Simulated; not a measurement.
# Bi2Te2S, PBE: a self-consistent calculation at fixed positions

Program: an electronic-structure code (development build), plane waves with its own PAW datasets. The cell is strained, with displaced atoms. It was generated, and needn't be a real material.

## Input

Lengths are in Å, energies in eV and positions fractional. Keys for the starting density, mixing and convergence are left out.

```yaml
crystal:
  lattice:
    - [4.182737, -0.058533, -0.004166]
    - [-2.14206, 3.756927, -0.005949]
    - [-2.117995, 1.250162, 10.168091]
  atoms:
    - { symbol: Bi, position: [0.247812, 0.921788, 0.299904] }
    - { symbol: Bi, position: [0.980558, 0.141054, 0.668391] }
    - { symbol: Te, position: [0.677691, 0.232229, 0.16114] }
    - { symbol: Te, position: [0.299683, 0.716397, 0.842717] }
    - { symbol: S, position: [0.501658, 0.523532, 0.524725] }
kpoints:
  mp_grid: { grid: [5, 5, 2], shift: [0.5, 0.0, 0.5] }
magnetization:
  spin_polarized: false
scf:
  occupations: { method: fermi_dirac }
  lower_state_search: "off"
hamiltonian:
  pseudopotentials: { kind: paw }
  xc: pbe
basis:
  ecutwfc: 420
```

## Result

- Free energy: -39652.6206 eV per cell, -7930.5241 eV per atom (its zero depends on the PAW datasets)
- Energy extrapolated to zero smearing: -39652.6071 eV per cell
- Valence electrons: 68
- k-points at the start of the run: 25
- Spin: not polarised

Electrons near each atom are the smooth valence density's integral over a sphere (radii in Å: Bi 1.40, Te 1.40, S 1.32). The spheres may overlap, only waves up to 11 Å⁻¹ are summed, and the values aren't ionic charges.

| Atom | Electrons |
|---|---|
| Bi 1 | 13.12 |
| Bi 2 | 12.77 |
| Te 3 | 14.50 |
| Te 4 | 14.10 |
| S 5 | 5.26 |

Long-wave Fourier components of the smooth valence density, as its integral over the cell times exp(-iG·r), in electrons:

| h k l | d, Å | Re | Im |
|---|---|---|---|
| 0 0 1 | 10.169 | -0.36 | -0.38 |
| 0 0 2 | 5.084 | -21.8 | -4.11 |
| 0 1 0 | 3.701 | 9.84 | -2.48 |
| 1 -1 -1 | 3.664 | 7.51 | -10.5 |
| 0 1 1 | 3.616 | -10.3 | -4.36 |
| 1 -1 0 | 3.587 | -15.5 | 1.82 |
| 1 0 0 | 3.578 | -2.08 | -8.61 |
| 1 0 -1 | 3.511 | -12.4 | -6.73 |
| 0 0 3 | 3.389 | -7.39 | 7.11 |
| 0 1 -1 | 3.354 | 4.72 | 7.48 |
| 1 -1 -2 | 3.322 | 8.27 | 9.03 |
| 1 0 1 | 3.254 | 1.34 | 9.58 |
| 0 1 2 | 3.174 | -36.5 | -1.13 |
| 1 -1 1 | 3.158 | -33.5 | 8.04 |

This state isn't known to be the ground state.
